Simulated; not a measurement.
# Rh2Si2Lu, revPBE +U: a self-consistent calculation at fixed positions

Program: an electronic-structure code (development build), plane waves with its own PAW datasets. The cell is a known structure type with other elements put in, at an estimated volume. It was generated, and needn't be a real material.

## Input

Lengths are in Å, energies in eV and positions fractional. Keys for the starting density, mixing and convergence are left out.

```yaml
crystal:
  lattice:
    - [0.0, 4.091095, 0.0]
    - [4.091095, 0.0, 0.0]
    - [2.045548, 2.045548, -4.927524]
  atoms:
    - { symbol: Rh, position: [0.75, 0.25, 0.5] }
    - { symbol: Rh, position: [0.25, 0.75, 0.5] }
    - { symbol: Si, position: [0.375, 0.375, 0.25] }
    - { symbol: Si, position: [0.625, 0.625, 0.75] }
    - { symbol: Lu, position: [0.0, 0.0, 0.0] }
kpoints:
  mp_grid: { grid: [5, 5, 4], shift: [0.5, 0.5, 0.5] }
magnetization:
  spin_polarized: false
scf:
  occupations: { method: gaussian, width: 0.0164 }
  lower_state_search: "off"
hamiltonian:
  pseudopotentials: { kind: paw }
  xc: revpbe
  hubbard:
    projectors: all-electron-ortho-atomic
    sites: [{ species: Rh, l: d, u_eff: 2.5 }]
basis:
  ecutwfc: 420
```

## Result

- Free energy: -28835.6837 eV per cell, -5767.1367 eV per atom (its zero depends on the PAW datasets)
- Energy extrapolated to zero smearing: -28835.6836 eV per cell
- Valence electrons: 67
- k-points at the start of the run: 30
- Spin: not polarised

Electrons near each atom are the smooth valence density's integral over a sphere (radii in Å: Rh 1.40, Si 1.40, Lu 1.40). The spheres may overlap, only waves up to 11 Å⁻¹ are summed, and the values aren't ionic charges.

| Atom | Electrons |
|---|---|
| Rh 1 | 16.64 |
| Rh 2 | 16.64 |
| Si 3 | 3.85 |
| Si 4 | 3.85 |
| Lu 5 | 22.76 |

Eigenvalues of the Hubbard occupation matrices (for one spin):

- Rh 1 4d: 0.76 0.85 0.87 0.87 0.90
- Rh 2 4d: 0.76 0.85 0.87 0.87 0.90

Long-wave Fourier components of the smooth valence density, as its integral over the cell times exp(-iG·r), in electrons:

| h k l | d, Å | Re | Im |
|---|---|---|---|
| 0 0 1 | 4.928 | -7.22 | 0.00 |
| 0 1 0 | 3.779 | 16.7 | 0.00 |
| 1 0 0 | 3.779 | 16.7 | 0.00 |
| 0 1 1 | 3.779 | 16.7 | 0.00 |
| 1 0 1 | 3.779 | 16.7 | 0.00 |
| 1 -1 0 | 2.893 | -2.23 | 0.00 |
| 1 1 1 | 2.893 | -2.22 | 0.00 |
| 0 1 2 | 2.562 | 16.3 | 0.00 |
| 0 1 -1 | 2.562 | 16.3 | 0.00 |
| 1 0 2 | 2.562 | 16.3 | 0.00 |
| 1 0 -1 | 2.562 | 16.3 | 0.00 |
| 1 1 0 | 2.495 | 33.1 | 0.00 |
| 1 1 2 | 2.495 | 33.1 | 0.00 |
| 1 -1 1 | 2.495 | 33.1 | 0.00 |

This state isn't known to be the ground state.
